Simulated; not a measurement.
# NiV2Se4, a composed functional: a self-consistent calculation at fixed positions

Program: an electronic-structure code (development build), plane waves with its own PAW datasets. The cell is strained, with displaced atoms. It was generated, and needn't be a real material.

## Input

Lengths are in Å, energies in eV and positions fractional. Keys for the starting density, mixing and convergence are left out.

```yaml
crystal:
  lattice:
    - [-0.010387, 3.462233, -0.01005]
    - [6.479842, -1.750668, -0.042562]
    - [2.811819, 0.007662, -5.384126]
  atoms:
    - { symbol: Ni, position: [0.934236, 0.977734, 0.986234] }
    - { symbol: V, position: [0.712113, 0.472695, 0.297783] }
    - { symbol: V, position: [0.302497, 0.525714, 0.672422] }
    - { symbol: Se, position: [0.708726, 0.300673, 0.038779] }
    - { symbol: Se, position: [0.326243, 0.695983, 0.005796] }
    - { symbol: Se, position: [0.051331, 0.217688, 0.536167] }
    - { symbol: Se, position: [0.899353, 0.747775, 0.493851] }
kpoints:
  mp_grid: { grid: [5, 3, 4], shift: [0.0, 0.0, 0.5] }
magnetization:
  spin_polarized: false
scf:
  occupations: { method: gaussian, width: 0.2365 }
  lower_state_search: "off"
hamiltonian:
  pseudopotentials: { kind: paw }
  xc: { exchange: r2scan, correlation: pbesol }
basis:
  ecutwfc: 500
```

## Result

- Free energy: -33630.1482 eV per cell, -4804.3069 eV per atom (its zero depends on the PAW datasets)
- Energy extrapolated to zero smearing: -33630.0820 eV per cell
- Valence electrons: 108
- k-points at the start of the run: 30
- Spin: not polarised

Electrons near each atom are the smooth valence density's integral over a sphere (radii in Å: Ni 1.38, V 1.40, Se 1.40). The spheres may overlap, only waves up to 11 Å⁻¹ are summed, and the values aren't ionic charges.

| Atom | Electrons |
|---|---|
| Ni 1 | 17.48 |
| V 2 | 12.71 |
| V 3 | 12.69 |
| Se 4 | 15.25 |
| Se 5 | 15.37 |
| Se 6 | 15.39 |
| Se 7 | 15.54 |

Long-wave Fourier components of the smooth valence density, as its integral over the cell times exp(-iG·r), in electrons:

| h k l | d, Å | Re | Im |
|---|---|---|---|
| 0 1 0 | 5.717 | -12.3 | 2.36 |
| 0 1 1 | 5.365 | 10.3 | 5.68 |
| 0 0 1 | 5.363 | 7.72 | -0.66 |
| 1 -1 0 | 3.321 | 10.7 | 6.42 |
| 1 0 0 | 3.306 | 20.0 | 10.1 |
| 0 2 1 | 3.229 | 18.3 | 9.71 |
| 0 1 -1 | 3.228 | 13.3 | -1.88 |
| 0 1 2 | 3.037 | 11.8 | 10.1 |
| 1 0 1 | 3.011 | 5.14 | 7.72 |
| 1 -1 -1 | 3.005 | 3.45 | -1.16 |
| 0 2 0 | 2.858 | -8.96 | -1.00 |
| 0 2 2 | 2.683 | -34.7 | 5.75 |
| 0 0 2 | 2.682 | 40.2 | -8.93 |
| 1 -1 1 | 2.672 | -31.8 | 8.82 |

This state isn't known to be the ground state.
